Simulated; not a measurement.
# Pr2Fe2Si4, PBE: a self-consistent calculation at fixed positions

Program: an electronic-structure code (development build), plane waves with its own PAW datasets. The cell is strained, with displaced atoms. It was generated, and needn't be a real material.

## Input

Lengths are in Å, energies in eV and positions fractional. Keys for the starting density, mixing and convergence are left out.

```yaml
crystal:
  lattice:
    - [4.055475, 0.034659, -0.062526]
    - [1.955768, -8.273012, -0.006477]
    - [0.0612, 0.011683, -4.14513]
  atoms:
    - { symbol: Pr, position: [0.077815, 0.816399, 0.770119] }
    - { symbol: Pr, position: [0.895129, 0.213339, 0.210821] }
    - { symbol: Fe, position: [0.771848, 0.479849, 0.739964] }
    - { symbol: Fe, position: [0.290789, 0.497731, 0.258412] }
    - { symbol: Si, position: [0.477295, 0.066929, 0.716746] }
    - { symbol: Si, position: [0.582392, 0.897304, 0.244261] }
    - { symbol: Si, position: [0.350066, 0.373158, 0.807015] }
    - { symbol: Si, position: [0.692133, 0.642139, 0.282559] }
kpoints:
  mp_grid: { grid: [5, 2, 4], shift: [0.0, 0.5, 0.5] }
magnetization:
  spin_polarized: false
scf:
  occupations: { method: fermi_dirac }
  lower_state_search: "off"
hamiltonian:
  pseudopotentials: { kind: paw }
  xc: pbe
basis:
  ecutwfc: 420
```

## Result

- Free energy: -25376.1175 eV per cell, -3172.0147 eV per atom (its zero depends on the PAW datasets)
- Energy extrapolated to zero smearing: -25375.7430 eV per cell
- Valence electrons: 74
- k-points at the start of the run: 20
- Spin: not polarised

Electrons near each atom are the smooth valence density's integral over a sphere (radii in Å: Pr 1.40, Fe 1.40, Si 1.40). The spheres may overlap, only waves up to 11 Å⁻¹ are summed, and the values aren't ionic charges.

| Atom | Electrons |
|---|---|
| Pr 1 | 10.52 |
| Pr 2 | 10.47 |
| Fe 3 | 16.04 |
| Fe 4 | 16.04 |
| Si 5 | 3.47 |
| Si 6 | 3.74 |
| Si 7 | 4.05 |
| Si 8 | 3.86 |

Long-wave Fourier components of the smooth valence density, as its integral over the cell times exp(-iG·r), in electrons:

| h k l | d, Å | Re | Im |
|---|---|---|---|
| 0 1 0 | 8.289 | -21.8 | -1.94 |
| 0 2 0 | 4.145 | 15.0 | 6.72 |
| 0 0 1 | 4.144 | 1.43 | 0.07 |
| 1 0 0 | 3.953 | 5.96 | 2.40 |
| 1 1 0 | 3.922 | 10.0 | 0.06 |
| 0 1 -1 | 3.714 | 9.40 | -2.89 |
| 0 1 1 | 3.698 | -5.89 | 0.22 |
| 1 -1 0 | 3.296 | -1.92 | -0.21 |
| 1 2 0 | 3.242 | -7.90 | -0.04 |
| 0 2 -1 | 2.938 | 5.95 | -0.86 |
| 0 2 1 | 2.922 | -11.9 | 1.89 |
| 1 0 1 | 2.905 | -12.4 | 4.60 |
| 1 1 1 | 2.889 | 15.2 | -2.01 |
| 1 0 -1 | 2.817 | 15.8 | -4.70 |

This state isn't known to be the ground state.
